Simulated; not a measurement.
# ScRu, PBE: a self-consistent calculation at fixed positions

Program: an electronic-structure code (development build), plane waves with its own PAW datasets. The cell is a slab in vacuum. It was generated, and needn't be a real material.

## Input

Lengths are in Å, energies in eV and positions fractional. Keys for the starting density, mixing and convergence are left out.

```yaml
crystal:
  lattice:
    - [4.526614, 0.0, 0.0]
    - [2.221033, 4.047913, 0.0]
    - [0.0, 0.0, 18.1152238]
  atoms:
    - { symbol: Sc, position: [0.413431, 0.409508, 0.4692186] }
    - { symbol: Ru, position: [0.730699, 0.771698, 0.5307814] }
kpoints:
  mp_grid: { grid: [5, 5, 1], shift: [0.0, 0.5, 0.0] }
magnetization:
  spin_polarized: false
scf:
  occupations: { method: fermi_dirac }
  lower_state_search: "off"
hamiltonian:
  pseudopotentials: { kind: paw }
  xc: pbe
efield:
  axis: 3
  dipole_correction: true
basis:
  ecutwfc: 420
```

## Result

- Free energy: -8009.8113 eV per cell, -4004.9056 eV per atom (its zero depends on the PAW datasets)
- Energy extrapolated to zero smearing: -8009.6927 eV per cell
- Valence electrons: 27
- k-points at the start of the run: 13
- Spin: not polarised

Electrons near each atom are the smooth valence density's integral over a sphere (radii in Å: Sc 1.40, Ru 1.40). The spheres may overlap, only waves up to 11 Å⁻¹ are summed, and the values aren't ionic charges.

| Atom | Electrons |
|---|---|
| Sc 1 | 9.31 |
| Ru 2 | 14.75 |

Long-wave Fourier components of the smooth valence density, as its integral over the cell times exp(-iG·r), in electrons:

| h k l | d, Å | Re | Im |
|---|---|---|---|
| 0 0 1 | 18.115 | -26.1 | 0.99 |
| 0 0 2 | 9.058 | 23.5 | -1.89 |
| 0 0 3 | 6.038 | -19.7 | 2.59 |
| 0 0 4 | 4.529 | 15.3 | -3.00 |
| 0 1 0 | 4.048 | -4.74 | 7.81 |
| 1 0 0 | 3.969 | -7.84 | 7.90 |
| 0 1 1 | 3.950 | 1.72 | -6.09 |
| 0 1 -1 | 3.950 | 7.51 | -9.01 |
| 1 1 0 | 3.933 | -8.50 | 6.85 |
| 1 0 1 | 3.877 | 4.77 | -6.74 |
| 1 0 -1 | 3.877 | 10.5 | -8.56 |
| 1 1 1 | 3.844 | 9.41 | -9.39 |
| 1 1 -1 | 3.844 | 7.04 | -3.91 |
| 0 1 2 | 3.696 | 1.27 | 4.05 |

This state isn't known to be the ground state.
